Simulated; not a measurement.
# Zn3Y, r2SCAN: a self-consistent calculation at fixed positions

Program: an electronic-structure code (development build), plane waves with its own PAW datasets. The cell is a known structure type with other elements put in, then strained and with its atoms displaced. It was generated, and needn't be a real material.

## Input

Lengths are in Å, energies in eV and positions fractional. Keys for the starting density, mixing and convergence are left out.

```yaml
crystal:
  lattice:
    - [4.010136, 0.057635, -0.016832]
    - [0.057635, 4.008246, -0.025442]
    - [-0.016832, -0.025442, 3.924052]
  atoms:
    - { symbol: Zn, position: [0.003769, 0.466924, 0.503905] }
    - { symbol: Zn, position: [0.571749, 0.932357, 0.557747] }
    - { symbol: Zn, position: [0.492608, 0.539902, 0.024574] }
    - { symbol: "Y", position: [0.018523, 0.971068, 0.968431] }
kpoints:
  mp_grid: { grid: [5, 5, 5], shift: [0.5, 0.5, 0.5] }
magnetization:
  spin_polarized: false
scf:
  occupations: { method: cold, width: 0.0102 }
  lower_state_search: "off"
hamiltonian:
  pseudopotentials: { kind: paw }
  xc: r2scan
basis:
  ecutwfc: 500
```

## Result

- Free energy: -13835.8644 eV per cell, -3458.9661 eV per atom (its zero depends on the PAW datasets)
- Energy extrapolated to zero smearing: -13835.8644 eV per cell
- Valence electrons: 47
- k-points at the start of the run: 63
- Spin: not polarised

Electrons near each atom are the smooth valence density's integral over a sphere (radii in Å: Zn 1.40, Y 1.40). The spheres may overlap, only waves up to 11 Å⁻¹ are summed, and the values aren't ionic charges.

| Atom | Electrons |
|---|---|
| Zn 1 | 11.47 |
| Zn 2 | 11.63 |
| Zn 3 | 11.50 |
| Y 4 | 9.29 |

Long-wave Fourier components of the smooth valence density, as its integral over the cell times exp(-iG·r), in electrons:

| h k l | d, Å | Re | Im |
|---|---|---|---|
| 1 0 0 | 4.009 | -1.72 | 2.73 |
| 0 1 0 | 4.007 | -3.12 | 5.69 |
| 0 0 1 | 3.924 | -2.32 | 3.57 |
| 1 1 0 | 2.875 | -3.32 | -2.62 |
| 0 1 -1 | 2.821 | -1.04 | -3.17 |
| 1 0 -1 | 2.816 | -3.40 | -3.86 |
| 1 -1 0 | 2.794 | -0.72 | 9.09 |
| 1 0 1 | 2.793 | -5.84 | -4.29 |
| 0 1 1 | 2.786 | -3.12 | 5.99 |
| 1 1 -1 | 2.336 | 24.6 | 3.00 |
| 1 1 1 | 2.303 | 23.7 | -3.20 |
| 1 -1 1 | 2.279 | 19.6 | -7.78 |
| 1 -1 -1 | 2.273 | 22.4 | -3.45 |
| 2 0 0 | 2.004 | 19.4 | -5.35 |

This state isn't known to be the ground state.
